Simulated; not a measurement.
# GeGaCuS4Cd, PBE with spin-orbit coupling: a self-consistent calculation at fixed positions

Program: an electronic-structure code (development build), plane waves with its own PAW datasets. The cell is a crystal's, with a point defect. It was generated, and needn't be a real material.

## Input

Lengths are in Å, energies in eV and positions fractional. Keys for the starting density, mixing and convergence are left out.

```yaml
crystal:
  lattice:
    - [0.026538, 5.389486, 0.080803]
    - [5.596596, 0.026538, 0.088978]
    - [2.726019, 2.630324, -5.126781]
  atoms:
    - { symbol: Ge, position: [0.493995, 0.49814, 0.990426] }
    - { symbol: Ga, position: [0.23596, 0.727074, 0.494029] }
    - { symbol: Cu, position: [0.761764, 0.260046, 0.493518], spin: 1, spin_axis: [0.42765, 0.41264, -0.80427] }
    - { symbol: S, position: [0.403385, 0.396711, 0.755608] }
    - { symbol: S, position: [0.602726, 0.14442, 0.275684] }
    - { symbol: S, position: [0.885603, 0.872061, 0.711457] }
    - { symbol: S, position: [0.122502, 0.60824, 0.268214] }
    - { symbol: Cd, position: [0.01556, 0.012998, 0.991225] }
kpoints:
  mp_grid: { grid: [4, 4, 4], shift: [0.0, 0.5, 0.5] }
magnetization:
  noncollinear: true
  spin_orbit: true
scf:
  occupations: { method: fermi_dirac }
hamiltonian:
  pseudopotentials: { kind: paw_fr }
  xc: pbe
total_charge: -1
basis:
  ecutwfc: 420
```

## Result

- Free energy: -26559.3648 eV per cell, -3319.9206 eV per atom (its zero depends on the PAW datasets)
- Energy extrapolated to zero smearing: -26559.3113 eV per cell
- Valence electrons: 91
- k-points at the start of the run: 64
- Spin: spinor wavefunctions, with every site's spin moment under 0.01 μB

Electrons near each atom are the smooth valence density's integral over a sphere (radii in Å: Ge 1.40, Ga 1.40, Cu 1.40, S 1.32, Cd 1.40). The spheres may overlap, only waves up to 11 Å⁻¹ are summed, and the values aren't ionic charges.

| Atom | Electrons |
|---|---|
| Ge 1 | 13.51 |
| Ga 2 | 12.54 |
| Cu 3 | 18.92 |
| S 4 | 5.76 |
| S 5 | 5.53 |
| S 6 | 5.55 |
| S 7 | 5.71 |
| Cd 8 | 18.91 |

Long-wave Fourier components of the smooth valence density, as its integral over the cell times exp(-iG·r), in electrons:

| h k l | d, Å | Re | Im |
|---|---|---|---|
| 0 0 1 | 5.208 | -1.45 | 0.48 |
| 0 1 0 | 4.996 | 1.21 | -7.75 |
| 0 1 1 | 4.864 | 5.36 | 4.45 |
| 1 0 0 | 4.844 | 6.51 | 3.92 |
| 1 0 1 | 4.728 | 1.66 | -8.72 |
| 1 1 1 | 3.898 | 0.73 | -1.87 |
| 1 -1 0 | 3.863 | 0.31 | -0.33 |
| 1 1 0 | 3.188 | 48.3 | 9.52 |
| 1 -1 1 | 3.104 | 47.6 | 12.8 |
| 1 -1 -1 | 3.102 | 47.8 | -13.8 |
| 1 1 2 | 3.057 | 45.5 | -7.79 |
| 0 1 -1 | 2.993 | 6.20 | 3.63 |
| 1 0 -1 | 2.959 | 1.42 | -7.69 |
| 0 1 2 | 2.909 | 4.18 | -7.22 |

This state isn't known to be the ground state.
